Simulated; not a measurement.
# Cu2F2, PBEsol with spin-orbit coupling: a self-consistent calculation at fixed positions

Program: an electronic-structure code (development build), plane waves with its own PAW datasets. The cell is a known structure type with other elements put in, at an estimated volume. It was generated, and needn't be a real material.

## Input

Lengths are in Å, energies in eV and positions fractional. Keys for the starting density, mixing and convergence are left out.

```yaml
crystal:
  lattice:
    - [1.63066966, 2.82439966, 0.0]
    - [-1.63066966, 2.82439966, 0.0]
    - [0.0, 0.0, 5.22292067]
  atoms:
    - { symbol: Cu, position: [0.33333, 0.33334, 0.0], spin: 1, spin_axis: [0.0, 0.0, 1.0] }
    - { symbol: Cu, position: [0.66666, 0.66667, 0.5], spin: 1, spin_axis: [0.0, 0.0, 1.0] }
    - { symbol: F, position: [0.33333, 0.33334, 0.3821] }
    - { symbol: F, position: [0.66666, 0.66667, 0.8821] }
kpoints:
  mp_grid: { grid: [6, 6, 4], shift: [0.0, 0.0, 0.0] }
magnetization:
  noncollinear: true
  spin_orbit: true
scf:
  occupations: { method: fermi_dirac, width: 0.0554 }
hamiltonian:
  pseudopotentials: { kind: paw_fr }
  xc: pbesol
basis:
  ecutwfc: 420
```

## Result

- Free energy: -14776.1182 eV per cell, -3694.0296 eV per atom (its zero depends on the PAW datasets)
- Energy extrapolated to zero smearing: -14776.1028 eV per cell
- Valence electrons: 52
- k-points at the start of the run: 22
- Spin: spinor wavefunctions, with every site's spin moment under 0.01 μB

Electrons near each atom are the smooth valence density's integral over a sphere (radii in Å: Cu 1.40, F 0.96). The spheres may overlap, only waves up to 11 Å⁻¹ are summed, and the values aren't ionic charges.

| Atom | Electrons |
|---|---|
| Cu 1 | 18.79 |
| Cu 2 | 18.79 |
| F 3 | 6.75 |
| F 4 | 6.75 |

Long-wave Fourier components of the smooth valence density, as its integral over the cell times exp(-iG·r), in electrons:

| h k l | d, Å | Re | Im |
|---|---|---|---|
| 1 1 0 | 2.824 | -19.4 | 0.00 |
| 0 1 0 | 2.824 | -19.4 | 0.00 |
| 1 0 0 | 2.824 | -19.4 | 0.00 |
| 0 0 2 | 2.611 | 28.2 | 9.89 |
| 0 1 1 | 2.484 | -5.60 | -16.9 |
| 0 1 -1 | 2.484 | 5.60 | -16.9 |
| 1 1 1 | 2.484 | 5.60 | 16.9 |
| 1 1 -1 | 2.484 | -5.60 | 16.9 |
| 1 0 1 | 2.484 | -5.60 | -16.9 |
| 1 0 -1 | 2.484 | 5.60 | -16.9 |
| 1 1 2 | 1.917 | -11.4 | -3.76 |
| 1 1 -2 | 1.917 | -11.4 | 3.76 |
| 0 1 2 | 1.917 | -11.4 | -3.76 |
| 0 1 -2 | 1.917 | -11.4 | 3.76 |

This state isn't known to be the ground state.
